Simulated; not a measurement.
# Pr4Sn2Zn10, PBE: a self-consistent calculation at fixed positions

Program: an electronic-structure code (development build), plane waves with its own PAW datasets. The cell is a slab in vacuum. It was generated, and needn't be a real material.

## Input

Lengths are in Å, energies in eV and positions fractional. Keys for the starting density, mixing and convergence are left out.

```yaml
crystal:
  lattice:
    - [8.308361, 0.0, 0.0]
    - [-0.063147, 8.93669, 0.0]
    - [0.0, 0.0, 16.299847]
  atoms:
    - { symbol: Pr, position: [0.431157, 0.748726, 0.015932] }
    - { symbol: Pr, position: [0.665452, 0.242896, 0.119141] }
    - { symbol: Pr, position: [0.04306, 0.991573, 0.065944] }
    - { symbol: Pr, position: [0.048965, 0.513844, 0.075056] }
    - { symbol: Sn, position: [0.218307, 0.751122, 0.17945] }
    - { symbol: Sn, position: [0.003258, 0.249935, 0.198833] }
    - { symbol: Zn, position: [0.698255, 0.889329, 0.113948] }
    - { symbol: Zn, position: [0.375476, 0.404982, 0.017855] }
    - { symbol: Zn, position: [0.397909, 0.086272, 0.027601] }
    - { symbol: Zn, position: [0.68154, 0.614726, 0.116959] }
    - { symbol: Zn, position: [0.403791, 0.981366, 0.152721] }
    - { symbol: Zn, position: [0.839941, 0.486562, 0.226882] }
    - { symbol: Zn, position: [0.81751, 0.005841, 0.237598] }
    - { symbol: Zn, position: [0.419801, 0.518966, 0.154659] }
    - { symbol: Zn, position: [0.916209, 0.757455, 0.212647] }
    - { symbol: Zn, position: [0.314111, 0.259585, 0.170142] }
kpoints:
  mp_grid: { grid: [2, 2, 1], shift: [0.5, 0.0, 0.0] }
magnetization:
  spin_polarized: false
scf:
  occupations: { method: fermi_dirac }
  lower_state_search: "off"
hamiltonian:
  pseudopotentials: { kind: paw }
  xc: pbe
basis:
  ecutwfc: 420
```

## Result

- Free energy: -72969.8321 eV per cell, -4560.6145 eV per atom (its zero depends on the PAW datasets)
- Energy extrapolated to zero smearing: -72968.7082 eV per cell
- Valence electrons: 200
- k-points at the start of the run: 2
- Spin: not polarised

Electrons near each atom are the smooth valence density's integral over a sphere (radii in Å: Pr 1.40, Sn 1.40, Zn 1.40). The spheres may overlap, only waves up to 11 Å⁻¹ are summed, and the values aren't ionic charges.

| Atom | Electrons |
|---|---|
| Pr 1 | 10.47 |
| Pr 2 | 10.44 |
| Pr 3 | 10.41 |
| Pr 4 | 10.44 |
| Sn 5 | 12.43 |
| Sn 6 | 12.44 |
| Zn 7 | 11.36 |
| Zn 8 | 11.14 |
| Zn 9 | 11.29 |
| Zn 10 | 11.37 |
| Zn 11 | 11.42 |
| Zn 12 | 11.26 |
| Zn 13 | 11.18 |
| Zn 14 | 11.37 |
| Zn 15 | 11.33 |
| Zn 16 | 11.26 |

Long-wave Fourier components of the smooth valence density, as its integral over the cell times exp(-iG·r), in electrons:

| h k l | d, Å | Re | Im |
|---|---|---|---|
| 0 0 1 | 16.300 | 120 | -130 |
| 0 1 0 | 8.937 | 0.95 | 5.36 |
| 1 0 0 | 8.308 | -7.75 | -4.95 |
| 0 0 2 | 8.150 | -14.1 | -119 |
| 0 1 1 | 7.836 | 3.95 | 2.77 |
| 0 1 -1 | 7.836 | -3.43 | 3.67 |
| 1 0 1 | 7.402 | -12.6 | -26.8 |
| 1 0 -1 | 7.402 | -32.3 | -4.81 |
| 1 -1 0 | 6.106 | 8.17 | 0.55 |
| 1 1 0 | 6.064 | -9.12 | 4.80 |
| 0 1 2 | 6.022 | 4.86 | -0.26 |
| 0 1 -2 | 6.022 | -3.02 | -1.30 |
| 1 0 2 | 5.818 | -36.4 | -14.9 |
| 1 0 -2 | 5.818 | -32.1 | -34.0 |

This state isn't known to be the ground state.
